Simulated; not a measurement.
# Fe2Se2, r2SCAN: a self-consistent calculation at fixed positions

Program: an electronic-structure code (development build), plane waves with its own PAW datasets. The cell is a known structure type with other elements put in, at an estimated volume. It was generated, and needn't be a real material.

## Input

Lengths are in Å, energies in eV and positions fractional. Keys for the starting density, mixing and convergence are left out.

```yaml
crystal:
  lattice:
    - [0.0, 5.708274, 5.708274]
    - [2.854137, 0.0, 2.854137]
    - [2.854137, 2.854137, 0.0]
  atoms:
    - { symbol: Fe, position: [0.0, 0.0, 0.0], spin: 4.0 }
    - { symbol: Fe, position: [0.5, 0.0, 0.0], spin: 4.0 }
    - { symbol: Se, position: [0.125, 0.25, 0.25], spin: 0.0 }
    - { symbol: Se, position: [0.625, 0.25, 0.25], spin: 0.0 }
kpoints:
  mp_grid: { grid: [3, 6, 6], shift: [0.5, 0.0, 0.0] }
magnetization:
  spin_polarized: true
scf:
  occupations: { method: gaussian, width: 0.2074 }
hamiltonian:
  pseudopotentials: { kind: paw }
  xc: r2scan
basis:
  ecutwfc: 500
```

## Result

- Free energy: -19929.0417 eV per cell, -4982.2604 eV per atom (its zero depends on the PAW datasets)
- Energy extrapolated to zero smearing: -19929.0365 eV per cell
- Valence electrons: 64
- k-points at the start of the run: 56 (the crystal's symmetry wasn't imposed)
- Spin: collinear
- Total spin moment of the cell: about 0.0 μB

Electrons near each atom are the smooth valence density's integral over a sphere (radii in Å: Fe 1.40, Se 1.40). The spheres may overlap, only waves up to 11 Å⁻¹ are summed, and the values aren't ionic charges. The spin moments are the program's own, from other spheres that don't overlap.

| Atom | Electrons | Spin moment, μB |
|---|---|---|
| Fe 1 | 15.24 | 3.33 |
| Fe 2 | 15.24 | -3.33 |
| Se 3 | 15.22 | 0.05 |
| Se 4 | 15.22 | -0.05 |

Long-wave Fourier components of the smooth valence density, as the integral over the cell of the density times exp(-iG·r), in electrons:

| h k l | d, Å | Re | Im |
|---|---|---|---|
| 0 0 1 | 3.296 | 23.7 | -23.1 |
| 0 1 0 | 3.296 | 23.7 | -23.2 |
| 2 0 0 | 3.296 | 23.8 | -23.2 |
| 2 1 1 | 3.296 | 23.7 | 23.2 |
| 0 1 1 | 2.854 | 0.90 | -0.01 |
| 2 0 1 | 2.854 | 1.14 | 0.01 |
| 2 1 0 | 2.854 | 0.90 | 0.01 |
| 0 1 -1 | 2.018 | 32.8 | 0.01 |
| 2 0 -1 | 2.018 | 32.5 | -0.03 |
| 2 1 2 | 2.018 | 32.8 | -0.01 |
| 2 2 1 | 2.018 | 32.5 | 0.00 |
| 2 -1 0 | 2.018 | 32.8 | 0.02 |
| 4 1 1 | 2.018 | 32.8 | 0.02 |
| 0 1 2 | 1.721 | 14.3 | 13.1 |

This state isn't known to be the ground state.
